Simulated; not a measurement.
# YGe2Al2, PBE: a self-consistent calculation at fixed positions

Program: an electronic-structure code (development build), plane waves with its own PAW datasets. The cell matches entry 1537030 of the Crystallography Open Database, at 0.973 times its volume per atom.

## Input

Lengths are in Å, energies in eV and positions fractional. Keys for the starting density, mixing and convergence are left out.

```yaml
crystal:
  lattice:
    - [4.166182, 0.0, 0.0]
    - [-2.083091, 3.608023, 0.0]
    - [0.0, 0.0, 6.637159]
  atoms:
    - { symbol: "Y", position: [0.0, 0.0, 0.0] }
    - { symbol: Ge, position: [0.3333, 0.6667, 0.2573] }
    - { symbol: Ge, position: [0.6667, 0.3333, 0.7427] }
    - { symbol: Al, position: [0.3333, 0.6667, 0.642] }
    - { symbol: Al, position: [0.6667, 0.3333, 0.358] }
kpoints:
  mp_grid: { grid: [5, 5, 3], shift: [0.0, 0.0, 0.0] }
magnetization:
  spin_polarized: false
scf:
  occupations: { method: gaussian, width: 0.0174 }
  lower_state_search: "off"
hamiltonian:
  pseudopotentials: { kind: paw }
  xc: pbe
basis:
  ecutwfc: 420
```

## Result

- Free energy: -13515.7141 eV per cell, -2703.1428 eV per atom (its zero depends on the PAW datasets)
- Energy extrapolated to zero smearing: -13515.7139 eV per cell
- Valence electrons: 45
- k-points at the start of the run: 24
- Spin: not polarised

Electrons near each atom are the smooth valence density's integral over a sphere (radii in Å: Y 1.40, Ge 1.40, Al 1.40). The spheres may overlap, only waves up to 11 Å⁻¹ are summed, and the values aren't ionic charges.

| Atom | Electrons |
|---|---|
| Y 1 | 8.89 |
| Ge 2 | 13.30 |
| Ge 3 | 13.30 |
| Al 4 | 2.26 |
| Al 5 | 2.26 |

Long-wave Fourier components of the smooth valence density, as its integral over the cell times exp(-iG·r), in electrons:

| h k l | d, Å | Re | Im |
|---|---|---|---|
| 0 0 1 | 6.637 | 5.25 | 0.00 |
| 0 1 0 | 3.608 | -5.29 | 0.00 |
| 1 0 0 | 3.608 | -5.29 | 0.00 |
| 1 -1 0 | 3.608 | -5.30 | 0.00 |
| 0 0 2 | 3.319 | -15.0 | 0.00 |
| 0 1 1 | 3.170 | 22.9 | 0.00 |
| 0 1 -1 | 3.170 | -10.2 | 0.00 |
| 1 0 1 | 3.170 | -10.2 | 0.00 |
| 1 0 -1 | 3.170 | 22.9 | 0.00 |
| 1 -1 1 | 3.170 | 22.9 | 0.00 |
| 1 -1 -1 | 3.170 | -10.1 | 0.00 |
| 0 1 2 | 2.442 | 11.2 | 0.00 |
| 0 1 -2 | 2.442 | 13.7 | 0.00 |
| 1 0 2 | 2.442 | 13.7 | 0.00 |

This state isn't known to be the ground state.
